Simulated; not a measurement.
# K2Al2Si2B8, r2SCAN: a self-consistent calculation at fixed positions

Program: an electronic-structure code (development build), plane waves with its own PAW datasets. The cell is a known structure type with other elements put in, at an estimated volume. It was generated, and needn't be a real material.

## Input

Lengths are in Å, energies in eV and positions fractional. Keys for the starting density, mixing and convergence are left out.

```yaml
crystal:
  lattice:
    - [2.562753, 4.438815, 0.0]
    - [-2.562753, 4.438815, 0.0]
    - [0.0, 0.0, 8.652831]
  atoms:
    - { symbol: K, position: [0.0, 0.0, 0.25] }
    - { symbol: K, position: [0.0, 0.0, 0.75] }
    - { symbol: Al, position: [0.33333, 0.33334, 0.0594] }
    - { symbol: Al, position: [0.66667, 0.66666, 0.5594] }
    - { symbol: Si, position: [0.33333, 0.33334, 0.4416] }
    - { symbol: Si, position: [0.66667, 0.66666, 0.9416] }
    - { symbol: B, position: [0.616, 0.395, 0.0] }
    - { symbol: B, position: [0.989, 0.616, 0.0] }
    - { symbol: B, position: [0.395, 0.989, 0.0] }
    - { symbol: B, position: [0.011, 0.605, 0.5] }
    - { symbol: B, position: [0.605, 0.384, 0.5] }
    - { symbol: B, position: [0.384, 0.011, 0.5] }
    - { symbol: B, position: [0.33333, 0.33334, 0.26] }
    - { symbol: B, position: [0.66667, 0.66666, 0.76] }
kpoints:
  mp_grid: { grid: [4, 4, 2], shift: [0.0, 0.0, 0.0] }
magnetization:
  spin_polarized: false
scf:
  occupations: { method: gaussian, width: 0.2832 }
  lower_state_search: "off"
hamiltonian:
  pseudopotentials: { kind: paw }
  xc: r2scan
basis:
  ecutwfc: 500
```

## Result

- Free energy: -6652.9684 eV per cell, -475.2120 eV per atom (its zero depends on the PAW datasets)
- Energy extrapolated to zero smearing: -6652.8303 eV per cell
- Valence electrons: 56
- k-points at the start of the run: 8
- Spin: not polarised

Electrons near each atom are the smooth valence density's integral over a sphere (radii in Å: K 1.40, Al 1.40, Si 1.40, B 1.15). The spheres may overlap, only waves up to 11 Å⁻¹ are summed, and the values aren't ionic charges.

| Atom | Electrons |
|---|---|
| K 1 | 7.93 |
| K 2 | 7.93 |
| Al 3 | 4.34 |
| Al 4 | 4.34 |
| Si 5 | 5.99 |
| Si 6 | 5.99 |
| B 7 | 3.12 |
| B 8 | 3.12 |
| B 9 | 3.12 |
| B 10 | 3.12 |
| B 11 | 3.12 |
| B 12 | 3.12 |
| B 13 | 3.20 |
| B 14 | 3.20 |

Long-wave Fourier components of the smooth valence density, as its integral over the cell times exp(-iG·r), in electrons:

| h k l | d, Å | Re | Im |
|---|---|---|---|
| 0 1 0 | 4.439 | 4.81 | 0.00 |
| 1 0 0 | 4.439 | 4.81 | 0.00 |
| 1 1 0 | 4.439 | 4.81 | 0.00 |
| 0 0 2 | 4.326 | 0.89 | 1.49 |
| 0 1 1 | 3.950 | -5.47 | 1.84 |
| 0 1 -1 | 3.950 | 5.47 | 1.84 |
| 1 0 1 | 3.950 | -5.47 | 1.84 |
| 1 0 -1 | 3.950 | 5.47 | 1.84 |
| 1 1 1 | 3.950 | 5.47 | -1.84 |
| 1 1 -1 | 3.950 | -5.47 | -1.84 |
| 0 1 2 | 3.098 | -12.0 | -0.58 |
| 0 1 -2 | 3.098 | -12.0 | 0.58 |
| 1 0 2 | 3.098 | -12.0 | -0.58 |
| 1 0 -2 | 3.098 | -12.0 | 0.58 |

This state isn't known to be the ground state.
